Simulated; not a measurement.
# As2Se4Li2Pd, r2SCAN: a self-consistent calculation at fixed positions

Program: an electronic-structure code (development build), plane waves with its own PAW datasets. The cell is a crystal's, with a point defect. It was generated, and needn't be a real material.

## Input

Lengths are in Å, energies in eV and positions fractional. Keys for the starting density, mixing and convergence are left out.

```yaml
crystal:
  lattice:
    - [0.099375, 5.616734, 0.048392]
    - [6.23099, -2.698203, 0.029831]
    - [2.184013, -0.005502, -5.163456]
  atoms:
    - { symbol: As, position: [0.571442, 0.575183, 0.662056] }
    - { symbol: As, position: [0.003547, 0.547549, 0.163259] }
    - { symbol: Se, position: [0.519111, 0.475991, 0.243787] }
    - { symbol: Se, position: [0.962009, 0.491926, 0.779616] }
    - { symbol: Se, position: [0.763914, 0.977566, 0.503915] }
    - { symbol: Se, position: [0.254759, 0.977506, 0.004675] }
    - { symbol: Li, position: [0.754834, 0.998201, 0.003338] }
    - { symbol: Li, position: [0.237108, 0.008219, 0.505194] }
    - { symbol: Pd, position: [0.127377, 0.25056, 0.070845] }
kpoints:
  mp_grid: { grid: [4, 3, 4], shift: [0.5, 0.5, 0.5] }
magnetization:
  spin_polarized: false
scf:
  occupations: { method: fermi_dirac }
  lower_state_search: "off"
hamiltonian:
  pseudopotentials: { kind: paw }
  xc: r2scan
basis:
  ecutwfc: 500
```

## Result

- Free energy: -39041.1572 eV per cell, -4337.9064 eV per atom (its zero depends on the PAW datasets)
- Energy extrapolated to zero smearing: -39041.1289 eV per cell
- Valence electrons: 118
- k-points at the start of the run: 24
- Spin: not polarised

Electrons near each atom are the smooth valence density's integral over a sphere (radii in Å: As 1.40, Se 1.40, Li 1.40, Pd 1.40). The spheres may overlap, only waves up to 11 Å⁻¹ are summed, and the values aren't ionic charges.

| Atom | Electrons |
|---|---|
| As 1 | 13.94 |
| As 2 | 14.06 |
| Se 3 | 15.02 |
| Se 4 | 15.30 |
| Se 5 | 15.11 |
| Se 6 | 15.17 |
| Li 7 | 2.77 |
| Li 8 | 2.63 |
| Pd 9 | 17.65 |

Long-wave Fourier components of the smooth valence density, as its integral over the cell times exp(-iG·r), in electrons:

| h k l | d, Å | Re | Im |
|---|---|---|---|
| 0 1 0 | 5.802 | -19.3 | -4.98 |
| 0 0 1 | 5.181 | 16.9 | -6.96 |
| 1 0 0 | 5.132 | 12.7 | -0.95 |
| 1 -1 0 | 4.978 | 12.3 | 1.15 |
| 0 1 1 | 4.906 | -13.0 | -13.9 |
| 1 0 1 | 3.963 | 9.64 | -30.5 |
| 1 -1 -1 | 3.961 | -9.54 | -5.12 |
| 1 0 -1 | 3.395 | 28.8 | -31.4 |
| 1 -1 1 | 3.307 | -9.54 | -21.2 |
| 0 1 -1 | 3.291 | 5.05 | -12.9 |
| 1 1 0 | 3.245 | -11.2 | -16.4 |
| 1 1 1 | 3.240 | -6.96 | -25.8 |
| 1 -2 -1 | 3.160 | -20.0 | -13.7 |
| 1 -2 0 | 3.129 | -6.95 | 15.2 |

This state isn't known to be the ground state.
